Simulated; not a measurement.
# TeCs2, r2SCAN: a self-consistent calculation at fixed positions

Program: an electronic-structure code (development build), plane waves with its own PAW datasets. The cell is a known structure type with other elements put in, at an estimated volume. It was generated, and needn't be a real material.

## Input

Lengths are in Å, energies in eV and positions fractional. Keys for the starting density, mixing and convergence are left out.

```yaml
crystal:
  lattice:
    - [0.0, 4.239238, 4.239238]
    - [4.239238, 0.0, 4.239238]
    - [4.239238, 4.239238, 0.0]
  atoms:
    - { symbol: Te, position: [0.0, 0.0, 0.0] }
    - { symbol: Cs, position: [0.25, 0.25, 0.25] }
    - { symbol: Cs, position: [0.75, 0.75, 0.75] }
kpoints:
  mp_grid: { grid: [4, 4, 4], shift: [0.0, 0.0, 0.0] }
magnetization:
  spin_polarized: false
scf:
  occupations: { method: gaussian, width: 0.0128 }
  lower_state_search: "off"
hamiltonian:
  pseudopotentials: { kind: paw }
  xc: r2scan
basis:
  ecutwfc: 500
```

## Result

- Free energy: -18370.1998 eV per cell, -6123.3999 eV per atom (its zero depends on the PAW datasets)
- Energy extrapolated to zero smearing: -18370.1998 eV per cell
- Valence electrons: 34
- k-points at the start of the run: 8
- Spin: not polarised

Electrons near each atom are the smooth valence density's integral over a sphere (radii in Å: Te 1.40, Cs 1.40). The spheres may overlap, only waves up to 11 Å⁻¹ are summed, and the values aren't ionic charges.

| Atom | Electrons |
|---|---|
| Te 1 | 14.21 |
| Cs 2 | 6.70 |
| Cs 3 | 6.70 |

Long-wave Fourier components of the smooth valence density, as the integral over the cell of the density times exp(-iG·r), in electrons:

| h k l | d, Å | Re | Im |
|---|---|---|---|
| 0 0 1 | 4.895 | 13.2 | 0.00 |
| 0 1 0 | 4.895 | 13.2 | 0.00 |
| 1 0 0 | 4.895 | 13.2 | 0.00 |
| 1 1 1 | 4.895 | 13.2 | 0.00 |
| 0 1 1 | 4.239 | 2.19 | 0.00 |
| 1 0 1 | 4.239 | 2.19 | 0.00 |
| 1 1 0 | 4.239 | 2.19 | 0.00 |
| 1 2 1 | 2.998 | 15.3 | 0.00 |
| 2 1 1 | 2.998 | 15.3 | 0.00 |
| 0 1 -1 | 2.998 | 15.3 | 0.00 |
| 1 0 -1 | 2.998 | 15.3 | 0.00 |
| 1 1 2 | 2.998 | 15.3 | 0.00 |
| 1 -1 0 | 2.998 | 15.3 | 0.00 |
| 0 1 2 | 2.556 | 7.93 | 0.00 |

This state isn't known to be the ground state.
